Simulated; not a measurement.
# Nd2Rh4Ge4, PBE: a self-consistent calculation at fixed positions

Program: an electronic-structure code (development build), plane waves with its own PAW datasets. The cell is a slab in vacuum. It was generated, and needn't be a real material.

## Input

Lengths are in Å, energies in eV and positions fractional. Keys for the starting density, mixing and convergence are left out.

```yaml
crystal:
  lattice:
    - [5.809003, 0.0, 0.0]
    - [0.01523, 5.998785, 0.0]
    - [0.0, 0.0, 13.738706]
  atoms:
    - { symbol: Nd, position: [0.755978, 0.130976, 0.097171] }
    - { symbol: Nd, position: [0.24525, 0.348439, 0.288983] }
    - { symbol: Rh, position: [0.008095, 0.628593, 0.094952] }
    - { symbol: Rh, position: [0.480132, 0.867719, 0.282379] }
    - { symbol: Rh, position: [0.480749, 0.606503, 0.090265] }
    - { symbol: Rh, position: [0.985813, 0.873184, 0.273984] }
    - { symbol: Ge, position: [0.250635, 0.29945, 0.054058] }
    - { symbol: Ge, position: [0.738959, 0.555983, 0.233013] }
    - { symbol: Ge, position: [0.238848, 0.922334, 0.13625] }
    - { symbol: Ge, position: [0.756684, 0.156786, 0.331134] }
kpoints:
  mp_grid: { grid: [3, 3, 1], shift: [0.0, 0.0, 0.0] }
magnetization:
  spin_polarized: false
scf:
  occupations: { method: fermi_dirac }
  lower_state_search: "off"
hamiltonian:
  pseudopotentials: { kind: paw }
  xc: pbe
basis:
  ecutwfc: 420
```

## Result

- Free energy: -57452.4478 eV per cell, -5745.2448 eV per atom (its zero depends on the PAW datasets)
- Energy extrapolated to zero smearing: -57451.7232 eV per cell
- Valence electrons: 152
- k-points at the start of the run: 5
- Spin: not polarised

Electrons near each atom are the smooth valence density's integral over a sphere (radii in Å: Nd 1.40, Rh 1.40, Ge 1.40). The spheres may overlap, only waves up to 11 Å⁻¹ are summed, and the values aren't ionic charges.

| Atom | Electrons |
|---|---|
| Nd 1 | 11.52 |
| Nd 2 | 11.48 |
| Rh 3 | 16.34 |
| Rh 4 | 16.25 |
| Rh 5 | 16.31 |
| Rh 6 | 16.38 |
| Ge 7 | 13.14 |
| Ge 8 | 13.21 |
| Ge 9 | 13.50 |
| Ge 10 | 13.11 |

Long-wave Fourier components of the smooth valence density, as its integral over the cell times exp(-iG·r), in electrons:

| h k l | d, Å | Re | Im |
|---|---|---|---|
| 0 0 1 | 13.739 | 46.3 | -112 |
| 0 0 2 | 6.869 | -34.3 | -35.9 |
| 0 1 0 | 5.999 | 2.01 | 12.7 |
| 1 0 0 | 5.809 | 1.38 | -3.08 |
| 0 1 1 | 5.498 | -0.83 | -1.11 |
| 0 1 -1 | 5.498 | -30.0 | 14.2 |
| 1 0 1 | 5.350 | 4.54 | -16.4 |
| 1 0 -1 | 5.350 | -2.52 | -13.7 |
| 0 0 3 | 4.580 | 17.1 | -10.2 |
| 0 1 2 | 4.518 | -1.09 | 1.27 |
| 0 1 -2 | 4.518 | -30.1 | -31.3 |
| 1 0 2 | 4.436 | -15.6 | -15.7 |
| 1 0 -2 | 4.436 | 13.6 | -11.5 |
| 1 1 0 | 4.178 | 4.54 | 2.19 |

This state isn't known to be the ground state.
